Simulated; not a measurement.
# Be4Se4O2La2S, a composed functional: a self-consistent calculation at fixed positions

Program: an electronic-structure code (development build), plane waves with its own PAW datasets. The cell is a stack of two films. It was generated, and needn't be a real material.

## Input

Lengths are in Å, energies in eV and positions fractional. Keys for the starting density, mixing and convergence are left out.

```yaml
crystal:
  lattice:
    - [3.84021, 0.019839, 0.018486]
    - [-1.902924, 3.326613, -0.007475]
    - [0.090668, 0.010013, 18.768146]
  atoms:
    - { symbol: Be, position: [0.205928, 0.814614, 0.050189] }
    - { symbol: Be, position: [0.889908, 0.143913, 0.182587] }
    - { symbol: Be, position: [0.523463, 0.475631, 0.329994] }
    - { symbol: Be, position: [0.194827, 0.830263, 0.456241] }
    - { symbol: Se, position: [0.838636, 0.123142, 0.094229] }
    - { symbol: Se, position: [0.577715, 0.528888, 0.230149] }
    - { symbol: Se, position: [0.217454, 0.782128, 0.359611] }
    - { symbol: Se, position: [0.913452, 0.1335, 0.501117] }
    - { symbol: O, position: [0.168519, 0.915813, 0.877396] }
    - { symbol: O, position: [0.836631, 0.264281, 0.776418] }
    - { symbol: La, position: [0.196428, 0.900823, 0.734816] }
    - { symbol: La, position: [0.803039, 0.248982, 0.925741] }
    - { symbol: S, position: [0.510323, 0.625031, 0.621357] }
kpoints:
  mp_grid: { grid: [5, 5, 1], shift: [0.0, 0.0, 0.5] }
magnetization:
  spin_polarized: false
scf:
  occupations: { method: gaussian, width: 0.2443 }
  lower_state_search: "off"
hamiltonian:
  pseudopotentials: { kind: paw }
  xc: { exchange: rpw86, correlation: lda }
total_charge: 1
basis:
  ecutwfc: 420
```

## Result

- Free energy: -37409.5999 eV per cell, -2877.6615 eV per atom (its zero depends on the PAW datasets)
- Energy extrapolated to zero smearing: -37409.5063 eV per cell
- Valence electrons: 111
- k-points at the start of the run: 13
- Spin: not polarised

Electrons near each atom are the smooth valence density's integral over a sphere (radii in Å: Be 1.31, Se 1.40, O 0.95, La 1.40, S 1.32). The spheres may overlap, only waves up to 11 Å⁻¹ are summed, and the values aren't ionic charges.

| Atom | Electrons |
|---|---|
| Be 1 | 1.74 |
| Be 2 | 3.19 |
| Be 3 | 2.54 |
| Be 4 | 2.61 |
| Se 5 | 15.49 |
| Se 6 | 15.36 |
| Se 7 | 15.46 |
| Se 8 | 14.91 |
| O 9 | 5.67 |
| O 10 | 5.72 |
| La 11 | 8.25 |
| La 12 | 8.23 |
| S 13 | 5.12 |

Long-wave Fourier components of the smooth valence density, as its integral over the cell times exp(-iG·r), in electrons:

| h k l | d, Å | Re | Im |
|---|---|---|---|
| 0 0 1 | 18.767 | -1.47 | -11.7 |
| 0 0 2 | 9.384 | -4.87 | 5.05 |
| 0 0 3 | 6.256 | -9.60 | -5.73 |
| 0 0 4 | 4.692 | 2.36 | -2.66 |
| 0 0 5 | 3.753 | -16.9 | 6.05 |
| 1 0 0 | 3.343 | 13.5 | 9.25 |
| 0 1 0 | 3.336 | 12.9 | -4.75 |
| 1 -1 0 | 3.313 | -8.50 | 10.4 |
| 1 0 1 | 3.296 | 2.01 | 21.5 |
| 1 0 -1 | 3.286 | -4.66 | 2.79 |
| 0 1 1 | 3.285 | 8.13 | -0.53 |
| 0 1 -1 | 3.284 | -6.11 | -20.2 |
| 1 -1 1 | 3.267 | 0.35 | -9.44 |
| 1 -1 -1 | 3.259 | -5.87 | 6.14 |

This state isn't known to be the ground state.
